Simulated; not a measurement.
# Pr2As8Rb2, PBE: a self-consistent calculation at fixed positions

Program: an electronic-structure code (development build), plane waves with its own PAW datasets. The cell is disordered. It was generated, and needn't be a real material.

## Input

Lengths are in Å, energies in eV and positions fractional. Keys for the starting density, mixing and convergence are left out.

```yaml
crystal:
  lattice:
    - [8.09023, -2.541576, -0.378162]
    - [-1.536558, 7.869079, 1.358858]
    - [-0.175661, 0.048761, 6.04647]
  atoms:
    - { symbol: Pr, position: [0.079347, 0.478639, 0.936264] }
    - { symbol: Pr, position: [0.393159, 0.298049, 0.885382] }
    - { symbol: As, position: [0.624016, 0.751536, 0.963509] }
    - { symbol: As, position: [0.409628, 0.843075, 0.686953] }
    - { symbol: As, position: [0.181553, 0.682879, 0.36736] }
    - { symbol: As, position: [0.436927, 0.577992, 0.424579] }
    - { symbol: As, position: [0.823043, 0.635541, 0.679873] }
    - { symbol: As, position: [0.702456, 0.532942, 0.283453] }
    - { symbol: As, position: [0.990333, 0.794937, 0.031639] }
    - { symbol: As, position: [0.712014, 0.266857, 0.690328] }
    - { symbol: Rb, position: [0.653247, 0.080215, 0.233829] }
    - { symbol: Rb, position: [0.097074, 0.064193, 0.41589] }
kpoints:
  mp_grid: { grid: [3, 3, 3], shift: [0.0, 0.5, 0.0] }
magnetization:
  spin_polarized: false
scf:
  occupations: { method: fermi_dirac }
  lower_state_search: "off"
hamiltonian:
  pseudopotentials: { kind: paw }
  xc: pbe
basis:
  ecutwfc: 420
```

## Result

- Free energy: -59252.0405 eV per cell, -4937.6700 eV per atom (its zero depends on the PAW datasets)
- Energy extrapolated to zero smearing: -59251.4432 eV per cell
- Valence electrons: 164
- k-points at the start of the run: 14
- Spin: not polarised

Electrons near each atom are the smooth valence density's integral over a sphere (radii in Å: Pr 1.40, As 1.40, Rb 1.40). The spheres may overlap, only waves up to 11 Å⁻¹ are summed, and the values aren't ionic charges.

| Atom | Electrons |
|---|---|
| Pr 1 | 10.39 |
| Pr 2 | 10.38 |
| As 3 | 13.83 |
| As 4 | 13.84 |
| As 5 | 13.87 |
| As 6 | 13.85 |
| As 7 | 13.90 |
| As 8 | 13.90 |
| As 9 | 13.90 |
| As 10 | 13.89 |
| Rb 11 | 7.51 |
| Rb 12 | 7.48 |

Long-wave Fourier components of the smooth valence density, as its integral over the cell times exp(-iG·r), in electrons:

| h k l | d, Å | Re | Im |
|---|---|---|---|
| 1 0 0 | 7.459 | -13.1 | 14.2 |
| 1 -1 0 | 7.051 | -3.81 | -14.3 |
| 0 1 0 | 7.048 | -30.8 | 38.9 |
| 0 0 1 | 5.949 | -1.84 | 8.33 |
| 0 1 1 | 4.969 | 14.9 | 5.62 |
| 1 -1 -1 | 4.933 | 10.2 | 9.88 |
| 1 0 1 | 4.681 | 3.45 | 0.28 |
| 1 0 -1 | 4.621 | 18.6 | 15.2 |
| 1 -1 1 | 4.239 | 14.4 | -13.7 |
| 2 -1 0 | 4.224 | 16.4 | -15.8 |
| 1 1 0 | 4.222 | 7.44 | -2.68 |
| 0 1 -1 | 4.216 | -1.47 | -2.92 |
| 1 -2 0 | 3.999 | -6.50 | 0.76 |
| 2 0 0 | 3.729 | -4.04 | -11.9 |

This state isn't known to be the ground state.
